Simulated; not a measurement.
# YS2Na, HSE06: a self-consistent calculation at fixed positions

Program: an electronic-structure code (development build), plane waves with its own PAW datasets. The cell is a known structure type with other elements put in, at an estimated volume. It was generated, and needn't be a real material.

## Input

Lengths are in Å, energies in eV and positions fractional. Keys for the starting density, mixing and convergence are left out.

```yaml
crystal:
  lattice:
    - [4.032613, 0.0, 0.0]
    - [-2.016307, 3.492347, 0.0]
    - [-2.016307, 1.164116, 6.800275]
  atoms:
    - { symbol: "Y", position: [0.0, 0.0, 0.0] }
    - { symbol: S, position: [0.25723, 0.74277, 0.77169] }
    - { symbol: S, position: [0.74277, 0.25723, 0.22831] }
    - { symbol: Na, position: [0.5, 0.5, 0.5] }
kpoints:
  mp_grid: { grid: [3, 3, 2], shift: [0, 0, 0] }
magnetization:
  spin_polarized: false
scf:
  occupations: { method: fermi_dirac }
hamiltonian:
  pseudopotentials: { kind: paw }
  xc: hse06
basis:
  ecutwfc: 420
```

## Result

The hybrid ran on the mesh above. Its free energy and density were then corrected to a 5×5×3 mesh, by adding the change that a PBE run showed between the two meshes.

- Free energy: -7150.8526 eV per cell, -1787.7131 eV per atom (its zero depends on the PAW datasets)
- Valence electrons: 32
- k-points at the start of the run: 8
- Spin: not polarised

Electrons near each atom are the smooth valence density's integral over a sphere (radii in Å: Y 1.40, S 1.32, Na 1.40). The spheres may overlap, only waves up to 11 Å⁻¹ are summed, and the values aren't ionic charges.

| Atom | Electrons |
|---|---|
| Y 1 | 8.72 |
| S 2 | 5.39 |
| S 3 | 5.39 |
| Na 4 | 8.22 |

Long-wave Fourier components of the smooth valence density, as its integral over the cell times exp(-iG·r), in electrons:

| h k l | d, Å | Re | Im |
|---|---|---|---|
| 0 0 1 | 6.800 | 2.26 | 0.00 |
| 0 1 0 | 3.442 | -1.37 | 0.00 |
| 1 0 0 | 3.442 | -1.37 | 0.00 |
| 1 -1 -1 | 3.442 | -1.37 | 0.00 |
| 0 0 2 | 3.400 | 6.60 | 0.00 |
| 0 1 1 | 3.304 | 6.36 | 0.00 |
| 1 0 -1 | 3.304 | 6.36 | 0.00 |
| 1 -1 0 | 3.304 | 6.36 | 0.00 |
| 0 1 -1 | 2.881 | 16.4 | 0.00 |
| 1 0 1 | 2.881 | 16.4 | 0.00 |
| 1 -1 -2 | 2.881 | 16.4 | 0.00 |
| 0 1 2 | 2.653 | -2.82 | 0.00 |
| 1 0 -2 | 2.653 | -2.82 | 0.00 |
| 1 -1 1 | 2.653 | -2.82 | 0.00 |

This state isn't known to be the ground state.
